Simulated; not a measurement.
# Ni4Ga4, a composed functional: a self-consistent calculation at fixed positions

Program: an electronic-structure code (development build), plane waves with its own PAW datasets. The cell is a slab in vacuum. It was generated, and needn't be a real material.

## Input

Lengths are in Å, energies in eV and positions fractional. Keys for the starting density, mixing and convergence are left out.

```yaml
crystal:
  lattice:
    - [5.468448, 0.0, 0.0]
    - [0.048395, 3.301772, 0.0]
    - [0.0, 0.0, 22.41165839]
  atoms:
    - { symbol: Ni, position: [0.988862, 0.256981, 0.48069031] }
    - { symbol: Ni, position: [0.994681, 0.757591, 0.37926689] }
    - { symbol: Ni, position: [0.469209, 0.776465, 0.62073311] }
    - { symbol: Ni, position: [0.482054, 0.27336, 0.51352128] }
    - { symbol: Ga, position: [0.143824, 0.269574, 0.58664981] }
    - { symbol: Ga, position: [0.799427, 0.786638, 0.54188515] }
    - { symbol: Ga, position: [0.302979, 0.770918, 0.45305817] }
    - { symbol: Ga, position: [0.684395, 0.25867, 0.405931] }
kpoints:
  mp_grid: { grid: [4, 5, 1], shift: [0.0, 0.5, 0.0] }
magnetization:
  spin_polarized: false
scf:
  occupations: { method: fermi_dirac }
  lower_state_search: "off"
hamiltonian:
  pseudopotentials: { kind: paw }
  xc:
    exchange: { pbe: { weight: 1.0, kappa: 0.649, mu: 0.1229 } }
    correlation: pbesol
efield:
  axis: 3
  dipole_correction: true
  amplitude: 0.261
basis:
  ecutwfc: 420
```

## Result

- Free energy: -38180.8948 eV per cell, -4772.6119 eV per atom (its zero depends on the PAW datasets)
- Energy extrapolated to zero smearing: -38180.8034 eV per cell
- Valence electrons: 124
- k-points at the start of the run: 11
- Spin: not polarised

Electrons near each atom are the smooth valence density's integral over a sphere (radii in Å: Ni 1.38, Ga 1.40). The spheres may overlap, only waves up to 11 Å⁻¹ are summed, and the values aren't ionic charges.

| Atom | Electrons |
|---|---|
| Ni 1 | 17.82 |
| Ni 2 | 17.36 |
| Ni 3 | 17.20 |
| Ni 4 | 17.76 |
| Ga 5 | 12.00 |
| Ga 6 | 12.22 |
| Ga 7 | 12.22 |
| Ga 8 | 12.01 |

Long-wave Fourier components of the smooth valence density, as its integral over the cell times exp(-iG·r), in electrons:

| h k l | d, Å | Re | Im |
|---|---|---|---|
| 0 0 1 | 22.412 | -108 | -1.59 |
| 0 0 2 | 11.206 | 68.2 | 2.46 |
| 0 0 3 | 7.471 | -23.4 | -2.32 |
| 0 0 4 | 5.603 | -7.24 | 1.43 |
| 1 0 0 | 5.468 | 2.63 | -1.73 |
| 1 0 1 | 5.312 | 5.09 | -15.9 |
| 1 0 -1 | 5.312 | -9.60 | 18.7 |
| 1 0 2 | 4.914 | -8.99 | 23.7 |
| 1 0 -2 | 4.914 | 11.5 | -25.0 |
| 0 0 5 | 4.482 | 14.5 | -0.37 |
| 1 0 3 | 4.412 | 6.61 | -17.6 |
| 1 0 -3 | 4.412 | -6.36 | 17.1 |
| 1 0 4 | 3.913 | 1.31 | 2.34 |
| 1 0 -4 | 3.913 | -4.35 | -0.82 |

This state isn't known to be the ground state.
